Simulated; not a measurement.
# BiScNi, PBE: a self-consistent calculation at fixed positions

Program: an electronic-structure code (development build), plane waves with its own PAW datasets. The cell is a known structure type with other elements put in, then strained and with its atoms displaced. It was generated, and needn't be a real material.

## Input

Lengths are in Å, energies in eV and positions fractional. Keys for the starting density, mixing and convergence are left out.

```yaml
crystal:
  lattice:
    - [-0.060564, 3.114817, 3.2065]
    - [3.164801, -0.0716, 3.217537]
    - [3.073348, 3.0344, 0.019853]
  atoms:
    - { symbol: Bi, position: [0.97401, 0.985467, 0.026828] }
    - { symbol: Sc, position: [0.423925, 0.588466, 0.443611] }
    - { symbol: Ni, position: [0.238827, 0.211514, 0.302881] }
kpoints:
  mp_grid: { grid: [5, 5, 5], shift: [0.0, 0.5, 0.5] }
magnetization:
  spin_polarized: false
scf:
  occupations: { method: fermi_dirac }
  lower_state_search: "off"
hamiltonian:
  pseudopotentials: { kind: paw }
  xc: pbe
basis:
  ecutwfc: 420
```

## Result

- Free energy: -20373.1434 eV per cell, -6791.0478 eV per atom (its zero depends on the PAW datasets)
- Energy extrapolated to zero smearing: -20373.1382 eV per cell
- Valence electrons: 44
- k-points at the start of the run: 63
- Spin: not polarised

Electrons near each atom are the smooth valence density's integral over a sphere (radii in Å: Bi 1.40, Sc 1.40, Ni 1.38). The spheres may overlap, only waves up to 11 Å⁻¹ are summed, and the values aren't ionic charges.

| Atom | Electrons |
|---|---|
| Bi 1 | 13.08 |
| Sc 2 | 9.71 |
| Ni 3 | 17.81 |

Long-wave Fourier components of the smooth valence density, as the integral over the cell of the density times exp(-iG·r), in electrons:

| h k l | d, Å | Re | Im |
|---|---|---|---|
| 0 1 0 | 3.708 | 6.98 | -9.69 |
| 1 0 0 | 3.692 | 3.96 | -16.7 |
| 1 1 1 | 3.595 | 2.72 | 13.6 |
| 0 0 1 | 3.566 | -2.40 | -18.0 |
| 1 1 0 | 3.202 | 1.45 | -2.72 |
| 0 1 1 | 3.146 | 0.83 | -0.71 |
| 1 0 1 | 3.108 | -0.87 | 8.40 |
| 1 -1 0 | 2.267 | 19.1 | 2.48 |
| 1 2 1 | 2.255 | 21.0 | 2.18 |
| 2 1 1 | 2.234 | 19.9 | 5.08 |
| 1 0 -1 | 2.233 | 20.3 | 6.79 |
| 0 1 -1 | 2.227 | 17.4 | 3.84 |
| 1 1 2 | 2.159 | 19.0 | -1.57 |
| 1 2 0 | 1.935 | -4.68 | 12.3 |

This state isn't known to be the ground state. Spin polarisation was switched off, and a magnetic state may lie much lower.
